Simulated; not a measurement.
# Se4Na4K4, PBE: a self-consistent calculation at fixed positions

Program: an electronic-structure code (development build), plane waves with its own PAW datasets. The cell is strained, with displaced atoms. It was generated, and needn't be a real material.

## Input

Lengths are in Å, energies in eV and positions fractional. Keys for the starting density, mixing and convergence are left out.

```yaml
crystal:
  lattice:
    - [8.047104, -0.124575, -0.127563]
    - [-0.074423, 4.841095, 0.010176]
    - [-0.136866, 0.018275, 8.615606]
  atoms:
    - { symbol: Se, position: [0.222537, 0.235155, 0.370899] }
    - { symbol: Se, position: [0.270504, 0.801488, 0.880433] }
    - { symbol: Se, position: [0.682058, 0.278697, 0.100968] }
    - { symbol: Se, position: [0.784615, 0.791475, 0.620712] }
    - { symbol: Na, position: [0.322917, 0.27235, 0.05258] }
    - { symbol: Na, position: [0.14111, 0.739312, 0.571339] }
    - { symbol: Na, position: [0.856799, 0.235493, 0.411489] }
    - { symbol: Na, position: [0.638192, 0.744019, 0.897772] }
    - { symbol: K, position: [0.495239, 0.26652, 0.653874] }
    - { symbol: K, position: [0.006167, 0.727908, 0.160633] }
    - { symbol: K, position: [0.952025, 0.207461, 0.790476] }
    - { symbol: K, position: [0.486036, 0.778804, 0.33545] }
kpoints:
  mp_grid: { grid: [3, 4, 2], shift: [0.5, 0.0, 0.0] }
magnetization:
  spin_polarized: false
scf:
  occupations: { method: fermi_dirac }
  lower_state_search: "off"
hamiltonian:
  pseudopotentials: { kind: paw }
  xc: pbe
basis:
  ecutwfc: 420
```

## Result

- Free energy: -33985.5080 eV per cell, -2832.1257 eV per atom (its zero depends on the PAW datasets)
- Energy extrapolated to zero smearing: -33985.5080 eV per cell
- Valence electrons: 136
- k-points at the start of the run: 14
- Spin: not polarised

Electrons near each atom are the smooth valence density's integral over a sphere (radii in Å: Se 1.40, Na 1.40, K 1.40). The spheres may overlap, only waves up to 11 Å⁻¹ are summed, and the values aren't ionic charges.

| Atom | Electrons |
|---|---|
| Se 1 | 15.04 |
| Se 2 | 15.02 |
| Se 3 | 14.99 |
| Se 4 | 15.10 |
| Na 5 | 8.33 |
| Na 6 | 8.30 |
| Na 7 | 8.27 |
| Na 8 | 8.34 |
| K 9 | 7.84 |
| K 10 | 7.84 |
| K 11 | 7.90 |
| K 12 | 7.85 |

Long-wave Fourier components of the smooth valence density, as the integral over the cell of the density times exp(-iG·r), in electrons:

| h k l | d, Å | Re | Im |
|---|---|---|---|
| 0 0 1 | 8.612 | -0.48 | 3.02 |
| 1 0 0 | 8.041 | -1.34 | -1.31 |
| 1 0 -1 | 5.973 | -7.78 | -2.21 |
| 1 0 1 | 5.787 | -18.1 | 0.03 |
| 0 1 0 | 4.839 | 7.00 | -0.70 |
| 0 0 2 | 4.306 | 7.00 | 0.98 |
| 0 1 1 | 4.225 | -30.3 | 5.47 |
| 0 1 -1 | 4.213 | 22.7 | -6.90 |
| 1 -1 0 | 4.204 | 1.85 | -5.42 |
| 1 1 0 | 4.091 | 2.85 | 1.16 |
| 2 0 0 | 4.021 | -30.0 | -2.33 |
| 1 0 -2 | 3.847 | -32.1 | -0.31 |
| 1 -1 -1 | 3.807 | -12.5 | -10.3 |
| 1 -1 1 | 3.749 | -16.6 | -7.48 |

This state isn't known to be the ground state.
